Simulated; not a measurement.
# CH2, PBE: a self-consistent calculation at fixed positions

Program: an electronic-structure code (development build), plane waves with its own PAW datasets. The system is an isolated atom, molecule or cluster in a periodic box.

## Input

Lengths are in Å, energies in eV and positions fractional. Keys for the starting density, mixing and convergence are left out.

```yaml
crystal:
  lattice:
    - [9.602126, 0.0, 0.0]
    - [0.0, 10.537756, 0.0]
    - [0.0, 0.0, 10.623835]
  atoms:
    - { symbol: C, position: [0.488411652, 0.454117701, 0.532546523], spin: 2.0 }
    - { symbol: H, position: [0.511588348, 0.455293303, 0.43497282], spin: 0.0 }
    - { symbol: H, position: [0.506783656, 0.545882299, 0.56502718], spin: 0.0 }
kpoints:
  mp_grid: { grid: [1, 1, 1], shift: [0.0, 0.0, 0.0] }
magnetization:
  spin_polarized: true
scf:
  occupations: { method: gaussian, width: 0.1422 }
hamiltonian:
  pseudopotentials: { kind: paw }
  xc: pbe
basis:
  ecutwfc: 420
```

## Result

- Free energy: -278.2952 eV per cell, -92.7651 eV per atom (its zero depends on the PAW datasets)
- Energy extrapolated to zero smearing: -278.2952 eV per cell
- Valence electrons: 6
- k-points at the start of the run: 1
- Spin: collinear
- Total spin moment of the cell: about 2.0 μB

Electrons near each atom are the smooth valence density's integral over a sphere (radii in Å: C 1.06, H 0.66). The spheres may overlap, only waves up to 11 Å⁻¹ are summed, and the values aren't ionic charges. The spin moments are the program's own, from other spheres that don't overlap.

| Atom | Electrons | Spin moment, μB |
|---|---|---|
| C 1 | 3.84 | 0.32 |
| H 2 | 0.90 | 0.01 |
| H 3 | 0.92 | 0.01 |

Long-wave Fourier components of the smooth valence density, as its integral over the cell times exp(-iG·r), in electrons:

| h k l | d, Å | Re | Im |
|---|---|---|---|
| 0 0 1 | 10.624 | -5.51 | 0.81 |
| 0 1 0 | 10.538 | -5.50 | -1.13 |
| 1 0 0 | 9.602 | -5.64 | -0.19 |
| 0 1 1 | 7.482 | 5.08 | 0.31 |
| 0 1 -1 | 7.482 | 5.03 | 1.80 |
| 1 0 1 | 7.124 | 5.24 | -0.58 |
| 1 0 -1 | 7.124 | 5.13 | 0.94 |
| 1 1 0 | 7.098 | 5.12 | 1.23 |
| 1 -1 0 | 7.098 | 5.23 | -0.88 |
| 1 1 1 | 5.902 | -4.78 | -0.47 |
| 1 1 -1 | 5.902 | -4.64 | -1.82 |
| 1 -1 1 | 5.902 | -4.85 | 1.53 |
| 1 -1 -1 | 5.902 | -4.79 | 0.11 |
| 0 0 2 | 5.312 | 4.26 | -1.35 |

This state isn't known to be the ground state.
